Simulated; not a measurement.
# Ag3Pr3Sn3, r2SCAN: a self-consistent calculation at fixed positions

Program: an electronic-structure code (development build), plane waves with its own PAW datasets. The cell is a known structure type with other elements put in, then strained and with its atoms displaced. It was generated, and needn't be a real material.

## Input

Lengths are in Å, energies in eV and positions fractional. Keys for the starting density, mixing and convergence are left out.

```yaml
crystal:
  lattice:
    - [3.806507, 6.429476, 0.047109]
    - [-3.716522, 6.377523, -0.054192]
    - [0.059889, -0.002418, 4.535833]
  atoms:
    - { symbol: Ag, position: [0.365296, 0.318991, 0.510967] }
    - { symbol: Ag, position: [0.607513, 0.705879, 0.588856] }
    - { symbol: Ag, position: [0.056747, 0.962504, 0.003422] }
    - { symbol: Pr, position: [0.517462, 0.454346, 0.070682] }
    - { symbol: Pr, position: [0.457751, 0.005803, 0.066711] }
    - { symbol: Pr, position: [0.011497, 0.620163, 0.045056] }
    - { symbol: Sn, position: [0.304117, 0.748539, 0.47947] }
    - { symbol: Sn, position: [0.772475, 0.952084, 0.569044] }
    - { symbol: Sn, position: [0.998143, 0.274978, 0.493707] }
kpoints:
  mp_grid: { grid: [3, 3, 4], shift: [0.0, 0.0, 0.5] }
magnetization:
  spin_polarized: false
scf:
  occupations: { method: fermi_dirac }
  lower_state_search: standard
hamiltonian:
  pseudopotentials: { kind: paw }
  xc: r2scan
basis:
  ecutwfc: 500
```

## Result

- Free energy: -61769.6046 eV per cell, -6863.2894 eV per atom (its zero depends on the PAW datasets)
- Energy extrapolated to zero smearing: -61769.1108 eV per cell
- Valence electrons: 138
- k-points at the start of the run: 18
- Spin: not polarised

Electrons near each atom are the smooth valence density's integral over a sphere (radii in Å: Ag 1.40, Pr 1.40, Sn 1.40). The spheres may overlap, only waves up to 11 Å⁻¹ are summed, and the values aren't ionic charges.

| Atom | Electrons |
|---|---|
| Ag 1 | 18.29 |
| Ag 2 | 18.59 |
| Ag 3 | 18.17 |
| Pr 4 | 10.57 |
| Pr 5 | 10.50 |
| Pr 6 | 10.47 |
| Sn 7 | 12.79 |
| Sn 8 | 12.41 |
| Sn 9 | 12.19 |

Long-wave Fourier components of the smooth valence density, as the integral over the cell of the density times exp(-iG·r), in electrons:

| h k l | d, Å | Re | Im |
|---|---|---|---|
| 1 0 0 | 6.525 | -9.03 | -9.82 |
| 0 1 0 | 6.446 | 7.22 | 12.6 |
| 1 1 0 | 6.403 | 4.32 | 1.06 |
| 0 0 1 | 4.535 | -20.5 | 2.07 |
| 1 0 1 | 3.764 | 9.05 | -5.57 |
| 1 -1 0 | 3.760 | 25.4 | 8.37 |
| 0 1 -1 | 3.751 | 18.3 | 2.07 |
| 2 1 0 | 3.735 | 17.0 | -12.9 |
| 1 1 -1 | 3.703 | 11.1 | 9.34 |
| 1 1 1 | 3.698 | 16.6 | 0.79 |
| 1 2 0 | 3.690 | 18.9 | 8.53 |
| 1 0 -1 | 3.685 | 28.9 | -0.83 |
| 0 1 1 | 3.668 | 5.69 | 7.40 |
| 2 0 0 | 3.262 | 22.5 | 0.63 |

This state isn't known to be the ground state. Spin polarisation was switched off, and a magnetic state may lie much lower.
